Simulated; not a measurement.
# Np2Cl6, LDA with spin-orbit coupling: a self-consistent calculation at fixed positions

Program: an electronic-structure code (development build), plane waves with its own PAW datasets. The cell is a known structure type with other elements put in, at an estimated volume. It was generated, and needn't be a real material.

## Input

Lengths are in Å, energies in eV and positions fractional. Keys for the starting density, mixing and convergence are left out.

```yaml
crystal:
  lattice:
    - [3.774173, 6.537057, 0.0]
    - [-3.774173, 6.537057, 0.0]
    - [0.0, 0.0, 4.177953]
  atoms:
    - { symbol: Np, position: [0.3333, 0.3334, 0.25] }
    - { symbol: Np, position: [0.6666, 0.6667, 0.75] }
    - { symbol: Cl, position: [0.375, 0.917, 0.25] }
    - { symbol: Cl, position: [0.083, 0.292, 0.75] }
    - { symbol: Cl, position: [0.708, 0.375, 0.25] }
    - { symbol: Cl, position: [0.625, 0.083, 0.75] }
    - { symbol: Cl, position: [0.917, 0.708, 0.25] }
    - { symbol: Cl, position: [0.292, 0.625, 0.75] }
kpoints:
  mp_grid: { grid: [3, 3, 4], shift: [0.0, 0.0, 0.5] }
magnetization:
  noncollinear: true
  spin_orbit: true
scf:
  occupations: { method: fermi_dirac, width: 0.0103 }
hamiltonian:
  pseudopotentials: { kind: paw_fr }
  xc: lda
basis:
  ecutwfc: 420
```

## Result

- Free energy: -34808.7436 eV per cell, -4351.0929 eV per atom (its zero depends on the PAW datasets)
- Energy extrapolated to zero smearing: -34808.7348 eV per cell
- Valence electrons: 72
- k-points at the start of the run: 10
- Spin: spinor wavefunctions, with every site's spin moment under 0.01 μB

Electrons near each atom are the smooth valence density's integral over a sphere (radii in Å: Np 1.40, Cl 1.28). The spheres may overlap, only waves up to 11 Å⁻¹ are summed, and the values aren't ionic charges.

| Atom | Electrons |
|---|---|
| Np 1 | 11.89 |
| Np 2 | 11.89 |
| Cl 3 | 6.19 |
| Cl 4 | 6.19 |
| Cl 5 | 6.19 |
| Cl 6 | 6.19 |
| Cl 7 | 6.19 |
| Cl 8 | 6.19 |

Long-wave Fourier components of the smooth valence density, as the integral over the cell of the density times exp(-iG·r), in electrons:

| h k l | d, Å | Re | Im |
|---|---|---|---|
| 1 0 0 | 6.537 | -13.3 | 0.00 |
| 0 1 0 | 6.537 | -13.3 | 0.00 |
| 1 1 0 | 6.537 | -13.2 | 0.00 |
| 1 -1 0 | 3.774 | 6.16 | 0.01 |
| 2 1 0 | 3.774 | 6.16 | 0.01 |
| 1 2 0 | 3.774 | 6.16 | -0.01 |
| 0 1 1 | 3.520 | -7.27 | 0.00 |
| 0 1 -1 | 3.520 | 7.27 | 0.00 |
| 1 0 1 | 3.520 | -7.27 | 0.00 |
| 1 0 -1 | 3.520 | 7.27 | 0.00 |
| 1 1 1 | 3.520 | 7.27 | 0.00 |
| 1 1 -1 | 3.520 | -7.27 | 0.00 |
| 2 0 0 | 3.268 | -9.98 | 0.00 |
| 0 2 0 | 3.268 | -9.98 | 0.00 |

A later search on this cell and these settings reached a lower state, so the state above isn't the ground state. An open f shell has many self-consistent states, and a run often ends in a higher one.
